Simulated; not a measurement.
# Cr6Ga2N2, r2SCAN: a self-consistent calculation at fixed positions

Program: an electronic-structure code (development build), plane waves with its own PAW datasets. The cell is a slab in vacuum. It was generated, and needn't be a real material.

## Input

Lengths are in Å, energies in eV and positions fractional. Keys for the starting density, mixing and convergence are left out.

```yaml
crystal:
  lattice:
    - [5.312242, 0.0, 0.0]
    - [0.210255, 3.958832, 0.0]
    - [0.0, 0.0, 16.95978]
  atoms:
    - { symbol: Cr, position: [0.729759, 0.019866, 0.027354], spin: 3.0 }
    - { symbol: Cr, position: [0.784363, 0.922745, 0.171815], spin: 3.0 }
    - { symbol: Cr, position: [0.282312, 0.067488, 0.211072], spin: 3.0 }
    - { symbol: Cr, position: [0.198476, 0.957085, 0.060985], spin: 3.0 }
    - { symbol: Ga, position: [0.500423, 0.536948, 0.272023], spin: 0.0 }
    - { symbol: Ga, position: [0.999472, 0.457186, 0.114386], spin: 0.0 }
    - { symbol: Cr, position: [0.009326, 0.484367, 0.263515], spin: 3.0 }
    - { symbol: Cr, position: [0.504333, 0.508901, 0.129084], spin: 3.0 }
    - { symbol: "N", position: [0.991038, 0.033393, 0.266617], spin: 0.0 }
    - { symbol: "N", position: [0.479567, 0.008211, 0.120311], spin: 0.0 }
kpoints:
  mp_grid: { grid: [4, 5, 1], shift: [0.5, 0.5, 0.0] }
magnetization:
  spin_polarized: true
scf:
  occupations: { method: fermi_dirac }
hamiltonian:
  pseudopotentials: { kind: paw }
  xc: r2scan
basis:
  ecutwfc: 500
```

## Result

- Free energy: -28642.1914 eV per cell, -2864.2191 eV per atom (its zero depends on the PAW datasets)
- Energy extrapolated to zero smearing: -28642.0771 eV per cell
- Valence electrons: 120
- k-points at the start of the run: 10
- Spin: collinear
- Total spin moment of the cell: about 0.1 μB

Electrons near each atom are the smooth valence density's integral over a sphere (radii in Å: Cr 1.40, Ga 1.40, N 1.02). The spheres may overlap, only waves up to 11 Å⁻¹ are summed, and the values aren't ionic charges. The spin moments are the program's own, from other spheres that don't overlap.

| Atom | Electrons | Spin moment, μB |
|---|---|---|
| Cr 1 | 13.22 | -3.13 |
| Cr 2 | 14.24 | -1.70 |
| Cr 3 | 14.48 | -1.48 |
| Cr 4 | 13.83 | 2.33 |
| Ga 5 | 12.18 | 0.01 |
| Ga 6 | 12.66 | -0.02 |
| Cr 7 | 13.92 | 2.06 |
| Cr 8 | 13.97 | 2.04 |
| N 9 | 5.08 | -0.05 |
| N 10 | 5.39 | -0.02 |

Long-wave Fourier components of the smooth valence density, as its integral over the cell times exp(-iG·r), in electrons:

| h k l | d, Å | Re | Im |
|---|---|---|---|
| 0 0 1 | 16.960 | 55.5 | -86.2 |
| 0 0 2 | 8.480 | -25.3 | -54.3 |
| 0 0 3 | 5.653 | -14.3 | -1.39 |
| 1 0 0 | 5.305 | 2.58 | -0.17 |
| 1 0 1 | 5.063 | -3.86 | 1.69 |
| 1 0 -1 | 5.063 | 3.72 | 5.64 |
| 1 0 2 | 4.497 | -0.94 | 8.57 |
| 1 0 -2 | 4.497 | -1.44 | 5.27 |
| 0 0 4 | 4.240 | 8.84 | -11.9 |
| 0 1 0 | 3.959 | 6.98 | 0.21 |
| 1 0 3 | 3.868 | 7.29 | 4.08 |
| 1 0 -3 | 3.868 | 1.15 | -0.64 |
| 0 1 1 | 3.855 | 16.5 | 5.22 |
| 0 1 -1 | 3.855 | 16.7 | -3.80 |

This state isn't known to be the ground state.
